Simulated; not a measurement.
# Sb2SNi2, r2SCAN: a self-consistent calculation at fixed positions

Program: an electronic-structure code (development build), plane waves with its own PAW datasets. The cell is a crystal's, with a point defect. It was generated, and needn't be a real material.

## Input

Lengths are in Å, energies in eV and positions fractional. Keys for the starting density, mixing and convergence are left out.

```yaml
crystal:
  lattice:
    - [0.017505, 4.226513, 0.027376]
    - [4.187578, 0.017505, -0.055329]
    - [2.166341, 2.090442, -4.7528]
  atoms:
    - { symbol: Sb, position: [0.398014, 0.410224, 0.246204] }
    - { symbol: Sb, position: [0.65055, 0.614257, 0.734297] }
    - { symbol: S, position: [0.980078, 0.969979, 0.025789] }
    - { symbol: Ni, position: [0.76345, 0.262503, 0.506098] }
    - { symbol: Ni, position: [0.308125, 0.804597, 0.489813] }
kpoints:
  mp_grid: { grid: [5, 5, 4], shift: [0.0, 0.5, 0.5] }
magnetization:
  spin_polarized: false
scf:
  occupations: { method: methfessel_paxton, width: 0.1547 }
  lower_state_search: "off"
hamiltonian:
  pseudopotentials: { kind: paw }
  xc: r2scan
basis:
  ecutwfc: 500
```

## Result

- Free energy: -25591.4575 eV per cell, -5118.2915 eV per atom (its zero depends on the PAW datasets)
- Energy extrapolated to zero smearing: -25591.4581 eV per cell
- Valence electrons: 72
- k-points at the start of the run: 50
- Spin: not polarised

Electrons near each atom are the smooth valence density's integral over a sphere (radii in Å: Sb 1.40, S 1.32, Ni 1.38). The spheres may overlap, only waves up to 11 Å⁻¹ are summed, and the values aren't ionic charges.

| Atom | Electrons |
|---|---|
| Sb 1 | 13.56 |
| Sb 2 | 13.63 |
| S 3 | 5.13 |
| Ni 4 | 18.07 |
| Ni 5 | 18.07 |

Long-wave Fourier components of the smooth valence density, as its integral over the cell times exp(-iG·r), in electrons:

| h k l | d, Å | Re | Im |
|---|---|---|---|
| 0 0 1 | 4.737 | -28.5 | -1.11 |
| 1 0 0 | 3.879 | -15.2 | 3.66 |
| 0 1 1 | 3.868 | -10.7 | 0.76 |
| 1 0 1 | 3.841 | -8.10 | 0.61 |
| 0 1 0 | 3.792 | -9.28 | 1.13 |
| 1 1 1 | 2.987 | -4.52 | 8.42 |
| 1 -1 0 | 2.962 | -7.31 | -1.11 |
| 0 1 2 | 2.554 | 15.5 | 0.21 |
| 1 0 -1 | 2.546 | 17.5 | -2.96 |
| 1 -1 -1 | 2.544 | 23.9 | -0.07 |
| 1 1 2 | 2.538 | 21.2 | -9.50 |
| 1 1 0 | 2.516 | 25.4 | -10.0 |
| 1 0 2 | 2.514 | 12.2 | -0.49 |
| 0 1 -1 | 2.489 | 6.59 | 0.36 |

This state isn't known to be the ground state.
